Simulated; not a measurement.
# Mn2, revPBE: a self-consistent calculation at fixed positions

Program: an electronic-structure code (development build), plane waves with its own PAW datasets. The cell is a known structure type with other elements put in, at an estimated volume. It was generated, and needn't be a real material.

## Input

Lengths are in Å, energies in eV and positions fractional. Keys for the starting density, mixing and convergence are left out.

```yaml
crystal:
  lattice:
    - [3.62490933, 1.92107394, 1.81444116]
    - [1.58038091, 3.76012919, 1.73919604]
    - [1.6443274, 1.99740566, 3.69546659]
  atoms:
    - { symbol: Mn, position: [0.990852637, 0.043060614, 0.987094881], spin: 3.38, spin_axis: [0.0, 0.0, 1.0] }
    - { symbol: Mn, position: [0.487920923, 0.516285318, 0.511044063], spin: 3.38, spin_axis: [0.86603, 0.0, -0.5] }
kpoints:
  mp_grid: { grid: [7, 8, 8], shift: [0.0, 0.5, 0.5] }
magnetization:
  noncollinear: true
  spin_orbit: false
scf:
  occupations: { method: fermi_dirac }
hamiltonian:
  pseudopotentials: { kind: paw }
  xc: revpbe
basis:
  ecutwfc: 420
```

## Result

The moments were held by a constraint that the input above leaves out: spin_locking {"lock_directions": true}.

- Free energy: -7803.8101 eV per cell, -3901.9051 eV per atom (its zero depends on the PAW datasets)
- Energy extrapolated to zero smearing: -7803.7579 eV per cell
- Valence electrons: 30
- k-points at the start of the run: 224
- Spin: spinor wavefunctions
- Total spin moment of the cell: about (2.2, 0.0, 1.3) μB

Electrons near each atom are the smooth valence density's integral over a sphere (radii in Å: Mn 1.40). The spheres may overlap, only waves up to 11 Å⁻¹ are summed, and the values aren't ionic charges. The spin moments are the program's own, under a smooth weight round each atom that overlaps its neighbours', so an atom can show some of a neighbour's spin and they needn't add up to the total.

| Atom | Electrons | Spin moment (x, y, z), μB |
|---|---|---|
| Mn 1 | 14.60 | 0.02, 0.00, 2.35 |
| Mn 2 | 14.60 | 2.05, 0.00, -1.16 |

Long-wave Fourier components of the smooth valence density, as its integral over the cell times exp(-iG·r), in electrons:

| h k l | d, Å | Re | Im |
|---|---|---|---|
| 1 1 1 | 4.193 | -0.05 | -0.44 |
| 1 0 0 | 2.360 | 0.01 | -0.16 |
| 0 0 1 | 2.276 | -0.01 | 1.27 |
| 0 1 0 | 2.268 | -0.26 | -1.39 |
| 0 1 1 | 2.249 | 16.4 | -2.99 |
| 1 0 1 | 2.193 | 16.2 | 1.18 |
| 1 1 0 | 2.140 | 15.7 | -1.89 |
| 2 2 2 | 2.097 | 15.2 | -3.52 |
| 2 1 1 | 1.907 | 14.1 | -0.67 |
| 1 1 2 | 1.885 | 13.9 | -1.51 |
| 1 2 1 | 1.842 | 13.0 | -4.01 |
| 1 2 2 | 1.742 | -0.10 | -0.33 |
| 2 1 2 | 1.728 | 0.02 | 0.59 |
| 2 2 1 | 1.673 | -0.31 | -1.31 |
